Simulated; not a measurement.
# FeGd2H, r2SCANh: a self-consistent calculation at fixed positions

Program: an electronic-structure code (development build), plane waves with its own PAW datasets. The cell is a known structure type with other elements put in, at an estimated volume. It was generated, and needn't be a real material.

## Input

Lengths are in Å, energies in eV and positions fractional. Keys for the starting density, mixing and convergence are left out.

```yaml
crystal:
  lattice:
    - [3.793485, 0.0, 0.0]
    - [-1.896743, 3.285256, 0.0]
    - [0.0, -2.190168, 6.436488]
  atoms:
    - { symbol: Fe, position: [0.5, 0.0, 0.5], spin: 4.0 }
    - { symbol: Gd, position: [0.24004, 0.48008, 0.72012], spin: 7.0 }
    - { symbol: Gd, position: [0.75996, 0.51992, 0.27988], spin: 7.0 }
    - { symbol: H, position: [0.0, 0.0, 0.0] }
kpoints:
  mp_grid: { grid: [3, 4, 2], shift: [0, 0, 0] }
magnetization:
  spin_polarized: true
scf:
  occupations: { method: fermi_dirac }
hamiltonian:
  pseudopotentials: { kind: paw }
  xc: r2scanh
basis:
  ecutwfc: 500
```

## Result

The hybrid ran on the mesh above. Its free energy and density were then corrected to a 6×6×3 mesh, by adding the change that an r2SCAN run showed between the two meshes.

- Free energy: -23190.5992 eV per cell, -5797.6498 eV per atom (its zero depends on the PAW datasets)
- Valence electrons: 53
- Spin: collinear
- Total spin moment of the cell: about 14.2 μB

Electrons near each atom are the smooth valence density's integral over a sphere (radii in Å: Fe 1.40, Gd 1.40, H 0.66). The spheres may overlap, only waves up to 11 Å⁻¹ are summed, and the values aren't ionic charges. The spin moments are the program's own, from other spheres that don't overlap.

| Atom | Electrons | Spin moment, μB |
|---|---|---|
| Fe 1 | 16.04 | -1.97 |
| Gd 2 | 15.88 | 7.27 |
| Gd 3 | 15.88 | 7.27 |
| H 4 | 0.58 | 0.02 |

Long-wave Fourier components of the smooth valence density, as its integral over the cell times exp(-iG·r), in electrons:

| h k l | d, Å | Re | Im |
|---|---|---|---|
| 0 0 1 | 6.436 | -19.8 | 0.00 |
| 1 0 0 | 3.239 | -9.87 | 0.00 |
| 1 -1 0 | 3.239 | -9.87 | 0.00 |
| 0 1 -1 | 3.239 | -9.86 | 0.00 |
| 0 0 2 | 3.218 | -7.81 | 0.00 |
| 0 1 0 | 3.110 | -8.71 | 0.00 |
| 1 0 -1 | 3.110 | -8.69 | 0.00 |
| 1 -1 1 | 3.110 | -8.71 | 0.00 |
| 1 -1 -1 | 2.716 | 29.8 | 0.00 |
| 0 1 -2 | 2.716 | 29.8 | 0.00 |
| 1 0 1 | 2.716 | 29.8 | 0.00 |
| 0 1 1 | 2.502 | -4.15 | 0.00 |
| 1 0 -2 | 2.502 | -4.16 | 0.00 |
| 1 -1 2 | 2.502 | -4.15 | 0.00 |

This state isn't known to be the ground state.
